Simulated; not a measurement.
# Ti4Ir4Ge4, a composed functional: a self-consistent calculation at fixed positions

Program: an electronic-structure code (development build), plane waves with its own PAW datasets. The cell is a known structure type with other elements put in, then strained and with its atoms displaced. It was generated, and needn't be a real material.

## Input

Lengths are in Å, energies in eV and positions fractional. Keys for the starting density, mixing and convergence are left out.

```yaml
crystal:
  lattice:
    - [6.333664, -0.002992, 0.005201]
    - [-0.001804, 3.814931, -0.004124]
    - [0.005972, -0.007852, 7.267961]
  atoms:
    - { symbol: Ti, position: [0.96895, 0.273881, 0.680205] }
    - { symbol: Ti, position: [0.52112, 0.763444, 0.187488] }
    - { symbol: Ti, position: [0.478092, 0.235604, 0.826658] }
    - { symbol: Ti, position: [0.021312, 0.747024, 0.326169] }
    - { symbol: Ir, position: [0.349317, 0.254386, 0.429013] }
    - { symbol: Ir, position: [0.124518, 0.744737, 0.937691] }
    - { symbol: Ir, position: [0.857873, 0.232818, 0.052655] }
    - { symbol: Ir, position: [0.648053, 0.75814, 0.56454] }
    - { symbol: Ge, position: [0.740689, 0.246433, 0.384024] }
    - { symbol: Ge, position: [0.754507, 0.762632, 0.870344] }
    - { symbol: Ge, position: [0.23163, 0.238078, 0.119817] }
    - { symbol: Ge, position: [0.236409, 0.766392, 0.62468] }
kpoints:
  mp_grid: { grid: [3, 5, 3], shift: [0.0, 0.5, 0.0] }
magnetization:
  spin_polarized: false
scf:
  occupations: { method: fermi_dirac }
  lower_state_search: "off"
hamiltonian:
  pseudopotentials: { kind: paw }
  xc: { exchange: pbe, correlation: pbe }
basis:
  ecutwfc: 420
```

## Result

- Free energy: -74927.1197 eV per cell, -6243.9266 eV per atom (its zero depends on the PAW datasets)
- Energy extrapolated to zero smearing: -74926.9810 eV per cell
- Valence electrons: 172
- k-points at the start of the run: 23
- Spin: not polarised

Electrons near each atom are the smooth valence density's integral over a sphere (radii in Å: Ti 1.40, Ir 1.40, Ge 1.40). The spheres may overlap, only waves up to 11 Å⁻¹ are summed, and the values aren't ionic charges.

| Atom | Electrons |
|---|---|
| Ti 1 | 11.11 |
| Ti 2 | 10.94 |
| Ti 3 | 10.94 |
| Ti 4 | 11.01 |
| Ir 5 | 16.29 |
| Ir 6 | 16.43 |
| Ir 7 | 16.40 |
| Ir 8 | 16.35 |
| Ge 9 | 13.77 |
| Ge 10 | 13.98 |
| Ge 11 | 13.85 |
| Ge 12 | 13.65 |

Long-wave Fourier components of the smooth valence density, as its integral over the cell times exp(-iG·r), in electrons:

| h k l | d, Å | Re | Im |
|---|---|---|---|
| 0 0 1 | 7.268 | -0.18 | 1.18 |
| 1 0 0 | 6.334 | 4.39 | 1.65 |
| 1 0 1 | 4.779 | 13.3 | 1.93 |
| 1 0 -1 | 4.771 | 19.1 | -2.23 |
| 0 1 0 | 3.815 | 4.32 | 0.09 |
| 0 0 2 | 3.634 | 13.5 | 3.01 |
| 0 1 -1 | 3.381 | 19.0 | -0.92 |
| 0 1 1 | 3.375 | -15.1 | -1.83 |
| 1 -1 0 | 3.269 | -1.20 | -0.65 |
| 1 1 0 | 3.267 | -3.14 | 2.40 |
| 2 0 0 | 3.167 | -19.0 | -3.99 |
| 1 0 2 | 3.154 | -10.3 | -0.71 |
| 1 0 -2 | 3.150 | 16.0 | 2.80 |
| 1 -1 1 | 2.985 | 3.17 | -0.60 |

This state isn't known to be the ground state.
